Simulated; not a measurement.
# AgCu2S2, PBEsol: a self-consistent calculation at fixed positions

Program: an electronic-structure code (development build), plane waves with its own PAW datasets. The cell is a known structure type with other elements put in, then strained and with its atoms displaced. It was generated, and needn't be a real material.

## Input

Lengths are in Å, energies in eV and positions fractional. Keys for the starting density, mixing and convergence are left out.

```yaml
crystal:
  lattice:
    - [0.029263, 3.582831, -0.004703]
    - [3.598048, 0.029263, -0.007031]
    - [1.826108, 1.814376, -6.359581]
  atoms:
    - { symbol: Ag, position: [0.03829, 0.971368, 0.001593] }
    - { symbol: Cu, position: [0.74641, 0.328643, 0.485335] }
    - { symbol: Cu, position: [0.296851, 0.814882, 0.459926] }
    - { symbol: S, position: [0.44528, 0.449797, 0.279233] }
    - { symbol: S, position: [0.561356, 0.562523, 0.732904] }
kpoints:
  mp_grid: { grid: [5, 5, 3], shift: [0.5, 0.5, 0.0] }
magnetization:
  spin_polarized: false
scf:
  occupations: { method: fermi_dirac }
  lower_state_search: "off"
hamiltonian:
  pseudopotentials: { kind: paw }
  xc: pbesol
basis:
  ecutwfc: 420
```

## Result

- Free energy: -22468.2504 eV per cell, -4493.6501 eV per atom (its zero depends on the PAW datasets)
- Energy extrapolated to zero smearing: -22468.2018 eV per cell
- Valence electrons: 69
- k-points at the start of the run: 38
- Spin: not polarised

Electrons near each atom are the smooth valence density's integral over a sphere (radii in Å: Ag 1.40, Cu 1.40, S 1.32). The spheres may overlap, only waves up to 11 Å⁻¹ are summed, and the values aren't ionic charges.

| Atom | Electrons |
|---|---|
| Ag 1 | 17.80 |
| Cu 2 | 19.44 |
| Cu 3 | 19.20 |
| S 4 | 5.92 |
| S 5 | 5.43 |

Long-wave Fourier components of the smooth valence density, as its integral over the cell times exp(-iG·r), in electrons:

| h k l | d, Å | Re | Im |
|---|---|---|---|
| 0 0 1 | 6.354 | -19.1 | -6.13 |
| 0 1 1 | 3.465 | 16.0 | 1.38 |
| 0 1 0 | 3.458 | 6.35 | 3.30 |
| 1 0 1 | 3.450 | 14.4 | -3.26 |
| 1 0 0 | 3.446 | 2.58 | -2.51 |
| 0 0 2 | 3.177 | 35.3 | 10.1 |
| 0 1 2 | 2.747 | 10.3 | 2.00 |
| 1 0 2 | 2.739 | 15.7 | -3.46 |
| 0 1 -1 | 2.737 | 12.9 | 2.78 |
| 1 0 -1 | 2.732 | 19.9 | -4.67 |
| 1 1 1 | 2.559 | -11.4 | 9.76 |
| 1 -1 0 | 2.518 | -11.2 | -12.5 |
| 1 1 2 | 2.378 | 32.4 | -6.61 |
| 1 1 0 | 2.370 | 33.7 | -14.8 |

This state isn't known to be the ground state.
